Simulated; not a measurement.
# Ni2O2, PBE +U: a self-consistent calculation at fixed positions

Program: an electronic-structure code (development build), plane waves with its own PAW datasets. The cell is a known structure type with other elements put in, at an estimated volume. It was generated, and needn't be a real material.

## Input

Lengths are in Å, energies in eV and positions fractional. Keys for the starting density, mixing and convergence are left out.

```yaml
crystal:
  lattice:
    - [2.09387327, 2.09387327, 0.0]
    - [-2.09387327, 2.09387327, 0.0]
    - [0.0, 0.0, 4.18774655]
  atoms:
    - { symbol: Ni, position: [0.0, 0.0, 0.0], spin: 2.0 }
    - { symbol: Ni, position: [0.5, 0.5, 0.5], spin: 2.0 }
    - { symbol: O, position: [0.0, 0.0, 0.5] }
    - { symbol: O, position: [0.5, 0.5, 0.0] }
kpoints:
  mp_grid: { grid: [6, 6, 4], shift: [0.0, 0.0, 0.5] }
magnetization:
  spin_polarized: true
scf:
  occupations: { method: fermi_dirac }
hamiltonian:
  pseudopotentials: { kind: paw }
  xc: pbe
  hubbard:
    projectors: all-electron-ortho-atomic
    sites: [{ species: Ni, l: d, u_eff: 3.94 }]
basis:
  ecutwfc: 420
```

## Result

- Free energy: -12809.9815 eV per cell, -3202.4954 eV per atom (its zero depends on the PAW datasets)
- Energy extrapolated to zero smearing: -12809.9814 eV per cell
- Valence electrons: 48
- k-points at the start of the run: 20
- Spin: collinear
- Total spin moment of the cell: about 4.0 μB

Electrons near each atom are the smooth valence density's integral over a sphere (radii in Å: Ni 1.38, O 0.95). The spheres may overlap, only waves up to 11 Å⁻¹ are summed, and the values aren't ionic charges. The spin moments are the program's own, from other spheres that don't overlap.

| Atom | Electrons | Spin moment, μB |
|---|---|---|
| Ni 1 | 17.60 | 1.68 |
| Ni 2 | 17.60 | 1.68 |
| O 3 | 5.71 | 0.25 |
| O 4 | 5.71 | 0.25 |

Long-wave Fourier components of the smooth valence density, as its integral over the cell times exp(-iG·r), in electrons:

| h k l | d, Å | Re | Im |
|---|---|---|---|
| 0 1 1 | 2.418 | 16.4 | 0.00 |
| 0 1 -1 | 2.418 | 16.4 | 0.00 |
| 1 0 1 | 2.418 | 16.4 | 0.00 |
| 1 0 -1 | 2.418 | 16.4 | 0.00 |
| 0 0 2 | 2.094 | 28.1 | 0.00 |
| 1 1 0 | 2.094 | 28.1 | 0.00 |
| 1 -1 0 | 2.094 | 28.1 | 0.00 |
| 1 1 2 | 1.481 | 19.0 | 0.00 |
| 1 1 -2 | 1.481 | 19.0 | 0.00 |
| 1 -1 2 | 1.481 | 19.0 | 0.00 |
| 1 -1 -2 | 1.481 | 19.0 | 0.00 |
| 0 2 0 | 1.481 | 19.0 | 0.00 |
| 2 0 0 | 1.481 | 19.0 | 0.00 |
| 0 1 3 | 1.263 | 10.0 | 0.00 |

This state isn't known to be the ground state.
